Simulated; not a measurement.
# ScPd2In, HSE06: a self-consistent calculation at fixed positions

Program: an electronic-structure code (development build), plane waves with its own PAW datasets. The cell is a known structure type with other elements put in, then strained and with its atoms displaced. It was generated, and needn't be a real material.

## Input

Lengths are in Å, energies in eV and positions fractional. Keys for the starting density, mixing and convergence are left out.

```yaml
crystal:
  lattice:
    - [-0.042512, 3.264751, 3.234329]
    - [3.235121, -0.075285, 3.267102]
    - [3.213362, 3.275765, -0.053526]
  atoms:
    - { symbol: Sc, position: [0.488921, 0.501058, 0.512309] }
    - { symbol: Pd, position: [0.235623, 0.262103, 0.249976] }
    - { symbol: Pd, position: [0.748389, 0.778068, 0.751044] }
    - { symbol: In, position: [0.018494, 0.965657, 0.005842] }
kpoints:
  mp_grid: { grid: [3, 3, 3], shift: [0, 0, 0] }
magnetization:
  spin_polarized: false
scf:
  occupations: { method: fermi_dirac }
hamiltonian:
  pseudopotentials: { kind: paw }
  xc: hse06
basis:
  ecutwfc: 420
```

## Result

The hybrid ran on the mesh above. Its free energy and density were then corrected to a 5×5×5 mesh, by adding the change that a PBE run showed between the two meshes.

- Free energy: -21692.0396 eV per cell, -5423.0099 eV per atom (its zero depends on the PAW datasets)
- Valence electrons: 60
- k-points at the start of the run: 14
- Spin: not polarised

Electrons near each atom are the smooth valence density's integral over a sphere (radii in Å: Sc 1.40, Pd 1.40, In 1.40). The spheres may overlap, only waves up to 11 Å⁻¹ are summed, and the values aren't ionic charges.

| Atom | Electrons |
|---|---|
| Sc 1 | 9.47 |
| Pd 2 | 17.42 |
| Pd 3 | 17.44 |
| In 4 | 11.63 |

Long-wave Fourier components of the smooth valence density, as its integral over the cell times exp(-iG·r), in electrons:

| h k l | d, Å | Re | Im |
|---|---|---|---|
| 0 1 0 | 3.833 | 2.78 | 1.81 |
| 0 0 1 | 3.799 | 1.73 | 0.25 |
| 1 0 0 | 3.783 | 2.67 | -1.51 |
| 1 1 1 | 3.718 | -0.95 | 0.86 |
| 1 0 1 | 3.307 | -10.3 | -2.50 |
| 1 1 0 | 3.277 | -10.0 | 3.14 |
| 0 1 1 | 3.245 | -10.0 | 4.11 |
| 0 1 -1 | 2.359 | 28.9 | -0.46 |
| 1 -1 0 | 2.339 | 28.3 | 1.69 |
| 1 0 -1 | 2.313 | 28.5 | 1.21 |
| 1 2 1 | 2.298 | 27.5 | -2.15 |
| 2 1 1 | 2.297 | 28.2 | -0.56 |
| 1 1 2 | 2.293 | 28.1 | -1.75 |
| 1 -1 1 | 2.013 | 0.34 | -1.75 |

This state isn't known to be the ground state.
